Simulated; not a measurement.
# SbBr6Tl2, a composed functional: a self-consistent calculation at fixed positions

Program: an electronic-structure code (development build), plane waves with its own PAW datasets. The cell is a known structure type with other elements put in, then strained and with its atoms displaced. It was generated, and needn't be a real material.

## Input

Lengths are in Å, energies in eV and positions fractional. Keys for the starting density, mixing and convergence are left out.

```yaml
crystal:
  lattice:
    - [-0.002725, 5.22892, 5.235297]
    - [5.062577, 0.074179, 5.158392]
    - [5.121547, 5.210985, 0.01521]
  atoms:
    - { symbol: Sb, position: [0.987887, 0.002871, 0.0] }
    - { symbol: Br, position: [0.751115, 0.223458, 0.233071] }
    - { symbol: Br, position: [0.230895, 0.803698, 0.219477] }
    - { symbol: Br, position: [0.268675, 0.751036, 0.771811] }
    - { symbol: Br, position: [0.758005, 0.247043, 0.765926] }
    - { symbol: Br, position: [0.225618, 0.21711, 0.746589] }
    - { symbol: Br, position: [0.765341, 0.721129, 0.292424] }
    - { symbol: Tl, position: [0.244062, 0.241735, 0.288767] }
    - { symbol: Tl, position: [0.744882, 0.752734, 0.769903] }
kpoints:
  mp_grid: { grid: [3, 3, 3], shift: [0.5, 0.5, 0.5] }
magnetization:
  spin_polarized: false
scf:
  occupations: { method: fermi_dirac }
  lower_state_search: "off"
hamiltonian:
  pseudopotentials: { kind: paw }
  xc: { exchange: r2scan, correlation: pbesol }
basis:
  ecutwfc: 500
```

## Result

- Free energy: -46253.0458 eV per cell, -5139.2273 eV per atom (its zero depends on the PAW datasets)
- Energy extrapolated to zero smearing: -46253.0026 eV per cell
- Valence electrons: 83
- k-points at the start of the run: 14
- Spin: not polarised

Electrons near each atom are the smooth valence density's integral over a sphere (radii in Å: Sb 1.40, Br 1.40, Tl 1.40). The spheres may overlap, only waves up to 11 Å⁻¹ are summed, and the values aren't ionic charges.

| Atom | Electrons |
|---|---|
| Sb 1 | 13.59 |
| Br 2 | 6.32 |
| Br 3 | 6.26 |
| Br 4 | 6.23 |
| Br 5 | 6.25 |
| Br 6 | 6.31 |
| Br 7 | 6.14 |
| Tl 8 | 11.10 |
| Tl 9 | 11.08 |

Long-wave Fourier components of the smooth valence density, as its integral over the cell times exp(-iG·r), in electrons:

| h k l | d, Å | Re | Im |
|---|---|---|---|
| 1 0 0 | 5.989 | 14.4 | 1.03 |
| 1 1 1 | 5.984 | 19.7 | 1.04 |
| 0 0 1 | 5.963 | 12.7 | 0.43 |
| 0 1 0 | 5.871 | 16.3 | -0.32 |
| 1 1 0 | 5.188 | 2.37 | -3.75 |
| 1 0 1 | 5.182 | 2.18 | 1.33 |
| 0 1 1 | 5.093 | 2.53 | 2.00 |
| 2 1 1 | 3.700 | 19.1 | -1.27 |
| 1 0 -1 | 3.657 | 18.3 | 3.43 |
| 1 1 2 | 3.653 | 17.9 | -4.34 |
| 0 1 -1 | 3.634 | 19.2 | 2.90 |
| 1 2 1 | 3.613 | 19.4 | -5.94 |
| 1 -1 0 | 3.612 | 18.9 | -0.36 |
| 2 1 0 | 3.146 | 5.60 | 0.82 |

This state isn't known to be the ground state.
